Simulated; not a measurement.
# In6Tb2, PBE: a self-consistent calculation at fixed positions

Program: an electronic-structure code (development build), plane waves with its own PAW datasets. The cell is strained, with displaced atoms. It was generated, and needn't be a real material.

## Input

Lengths are in Å, energies in eV and positions fractional. Keys for the starting density, mixing and convergence are left out.

```yaml
crystal:
  lattice:
    - [4.498047, 0.08477, -4.544696]
    - [-0.03488, 4.492208, -0.119651]
    - [4.544603, -0.154531, 4.591252]
  atoms:
    - { symbol: In, position: [0.234234, 0.534777, 0.754322] }
    - { symbol: In, position: [0.775833, 0.52812, 0.255139] }
    - { symbol: In, position: [0.988325, 0.982185, 0.515919] }
    - { symbol: In, position: [0.546231, 0.052638, 0.022946] }
    - { symbol: In, position: [0.267087, 0.457618, 0.234012] }
    - { symbol: In, position: [0.723493, 0.535009, 0.772417] }
    - { symbol: Tb, position: [0.014669, 0.013998, 0.006245] }
    - { symbol: Tb, position: [0.523681, 0.072974, 0.552139] }
kpoints:
  mp_grid: { grid: [3, 4, 3], shift: [0.5, 0.0, 0.0] }
magnetization:
  spin_polarized: true
scf:
  occupations: { method: fermi_dirac }
hamiltonian:
  pseudopotentials: { kind: paw }
  xc: pbe
basis:
  ecutwfc: 420
```

## Result

- Free energy: -53476.4394 eV per cell, -6684.5549 eV per atom (its zero depends on the PAW datasets)
- Energy extrapolated to zero smearing: -53476.2207 eV per cell
- Valence electrons: 116
- k-points at the start of the run: 19
- Spin: collinear
- Total spin moment of the cell: about 0.0 μB

Electrons near each atom are the smooth valence density's integral over a sphere (radii in Å: In 1.40, Tb 1.40). The spheres may overlap, only waves up to 11 Å⁻¹ are summed, and the values aren't ionic charges. The spin moments are the program's own, from other spheres that don't overlap.

| Atom | Electrons | Spin moment, μB |
|---|---|---|
| In 1 | 11.57 | 0.00 |
| In 2 | 11.56 | 0.00 |
| In 3 | 11.54 | 0.00 |
| In 4 | 11.62 | 0.00 |
| In 5 | 11.54 | 0.00 |
| In 6 | 11.64 | 0.00 |
| Tb 7 | 16.90 | 5.84 |
| Tb 8 | 16.91 | -5.81 |

Long-wave Fourier components of the smooth valence density, as its integral over the cell times exp(-iG·r), in electrons:

| h k l | d, Å | Re | Im |
|---|---|---|---|
| 0 0 1 | 6.454 | 3.49 | 4.20 |
| 1 0 0 | 6.392 | 0.42 | 4.82 |
| 1 0 -1 | 4.563 | 9.20 | 2.60 |
| 1 0 1 | 4.521 | 8.62 | -5.70 |
| 0 1 0 | 4.487 | 8.44 | -6.52 |
| 0 1 -1 | 3.770 | 2.78 | -2.41 |
| 1 1 0 | 3.719 | -0.08 | 12.4 |
| 1 -1 0 | 3.628 | 4.53 | -5.15 |
| 0 1 1 | 3.604 | -3.70 | 3.61 |
| 1 1 -1 | 3.287 | 8.57 | -8.11 |
| 0 0 2 | 3.227 | 5.59 | -10.7 |
| 1 -1 1 | 3.209 | 8.06 | -1.17 |
| 2 0 0 | 3.196 | 7.17 | -8.90 |
| 1 1 1 | 3.161 | 5.28 | -2.87 |

This state isn't known to be the ground state. An open f shell has many self-consistent states, and a run often ends in a higher one.
